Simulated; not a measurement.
# TiSe2Li, HSE06: a self-consistent calculation at fixed positions

Program: an electronic-structure code (development build), plane waves with its own PAW datasets. The cell is a known structure type with other elements put in, then strained and with its atoms displaced. It was generated, and needn't be a real material.

## Input

Lengths are in Å, energies in eV and positions fractional. Keys for the starting density, mixing and convergence are left out.

```yaml
crystal:
  lattice:
    - [1.762023, 3.115123, 0.032302]
    - [-1.877269, 3.181661, 0.070877]
    - [-0.069008, 0.106568, 6.569931]
  atoms:
    - { symbol: Ti, position: [0.967355, 0.051846, 0.986477], spin: 1.0 }
    - { symbol: Se, position: [0.292192, 0.279774, 0.258527] }
    - { symbol: Se, position: [0.712329, 0.665572, 0.743958] }
    - { symbol: Li, position: [0.088135, 0.972983, 0.513504] }
kpoints:
  mp_grid: { grid: [4, 3, 2], shift: [0, 0, 0] }
magnetization:
  spin_polarized: true
scf:
  occupations: { method: methfessel_paxton, width: 0.0278 }
hamiltonian:
  pseudopotentials: { kind: paw }
  xc: hse06
basis:
  ecutwfc: 420
```

## Result

The hybrid ran on the mesh above. Its free energy and density were then corrected to a 6×6×3 mesh, by adding the change that a PBE run showed between the two meshes.

- Free energy: -13649.7562 eV per cell, -3412.4391 eV per atom (its zero depends on the PAW datasets)
- Valence electrons: 47
- k-points at the start of the run: 14
- Spin: collinear
- Total spin moment of the cell: about 0.9 μB

Electrons near each atom are the smooth valence density's integral over a sphere (radii in Å: Ti 1.40, Se 1.40, Li 1.40). The spheres may overlap, only waves up to 11 Å⁻¹ are summed, and the values aren't ionic charges. The spin moments are the program's own, from other spheres that don't overlap.

| Atom | Electrons | Spin moment, μB |
|---|---|---|
| Ti 1 | 10.69 | 0.83 |
| Se 2 | 15.13 | -0.03 |
| Se 3 | 15.23 | -0.02 |
| Li 4 | 2.96 | 0.00 |

Long-wave Fourier components of the smooth valence density, as the integral over the cell of the density times exp(-iG·r), in electrons:

| h k l | d, Å | Re | Im |
|---|---|---|---|
| 0 0 1 | 6.566 | 6.55 | 1.08 |
| 0 0 2 | 3.283 | -13.6 | 1.34 |
| 0 1 0 | 3.199 | 1.21 | -3.48 |
| 1 1 0 | 3.146 | -9.09 | -4.57 |
| 1 0 0 | 3.101 | 3.25 | 0.58 |
| 0 1 1 | 2.915 | -14.4 | -5.11 |
| 1 1 1 | 2.873 | 18.1 | 2.51 |
| 0 1 -1 | 2.838 | 24.3 | 0.35 |
| 1 0 -1 | 2.805 | 25.6 | 1.52 |
| 1 0 1 | 2.802 | -14.9 | 3.46 |
| 1 1 -1 | 2.802 | -5.98 | -2.75 |
| 0 1 2 | 2.331 | 15.0 | 0.25 |
| 1 1 2 | 2.309 | 20.5 | 1.40 |
| 1 0 -2 | 2.256 | 9.80 | -0.44 |

This state isn't known to be the ground state. The atoms' spin moments are those before the correction to the finer mesh.
